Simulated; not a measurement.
# PtNLi, a composed functional: a self-consistent calculation at fixed positions

Program: an electronic-structure code (development build), plane waves with its own PAW datasets. The cell is a known structure type with other elements put in, at an estimated volume. It was generated, and needn't be a real material.

## Input

Lengths are in Å, energies in eV and positions fractional. Keys for the starting density, mixing and convergence are left out.

```yaml
crystal:
  lattice:
    - [1.993463, 3.452775, 0.0]
    - [-1.993463, 3.452775, 0.0]
    - [0.0, 0.0, 3.755645]
  atoms:
    - { symbol: Pt, position: [0.6667, 0.6666, 0.0] }
    - { symbol: "N", position: [0.6667, 0.6666, 0.5] }
    - { symbol: Li, position: [0.0, 0.0, 0.5] }
kpoints:
  mp_grid: { grid: [5, 5, 5], shift: [0.0, 0.0, 0.5] }
magnetization:
  spin_polarized: false
scf:
  occupations: { method: fermi_dirac }
  lower_state_search: "off"
hamiltonian:
  pseudopotentials: { kind: paw }
  xc:
    exchange: { pbe: { weight: 1.0, kappa: 0.47, mu: 0.1863 } }
    correlation: pbesol
basis:
  ecutwfc: 420
```

## Result

- Free energy: -13058.2230 eV per cell, -4352.7410 eV per atom (its zero depends on the PAW datasets)
- Energy extrapolated to zero smearing: -13058.2003 eV per cell
- Valence electrons: 26
- k-points at the start of the run: 27
- Spin: not polarised

Electrons near each atom are the smooth valence density's integral over a sphere (radii in Å: Pt 1.40, N 1.02, Li 1.40). The spheres may overlap, only waves up to 11 Å⁻¹ are summed, and the values aren't ionic charges.

| Atom | Electrons |
|---|---|
| Pt 1 | 17.31 |
| N 2 | 4.94 |
| Li 3 | 2.66 |

Long-wave Fourier components of the smooth valence density, as its integral over the cell times exp(-iG·r), in electrons:

| h k l | d, Å | Re | Im |
|---|---|---|---|
| 0 0 1 | 3.756 | 7.02 | 0.00 |
| 0 1 0 | 3.453 | -5.91 | 13.6 |
| 1 1 0 | 3.453 | -5.90 | -13.6 |
| 1 0 0 | 3.453 | -5.90 | 13.6 |
| 0 1 1 | 2.542 | -4.79 | 5.38 |
| 0 1 -1 | 2.542 | -4.79 | 5.38 |
| 1 1 1 | 2.542 | -4.78 | -5.38 |
| 1 1 -1 | 2.542 | -4.78 | -5.38 |
| 1 0 1 | 2.542 | -4.78 | 5.38 |
| 1 0 -1 | 2.542 | -4.78 | 5.38 |
| 1 2 0 | 1.994 | 9.69 | 0.01 |
| 1 -1 0 | 1.994 | 9.69 | -0.01 |
| 2 1 0 | 1.994 | 9.69 | 0.00 |
| 0 0 2 | 1.878 | 9.10 | 0.00 |

This state isn't known to be the ground state.
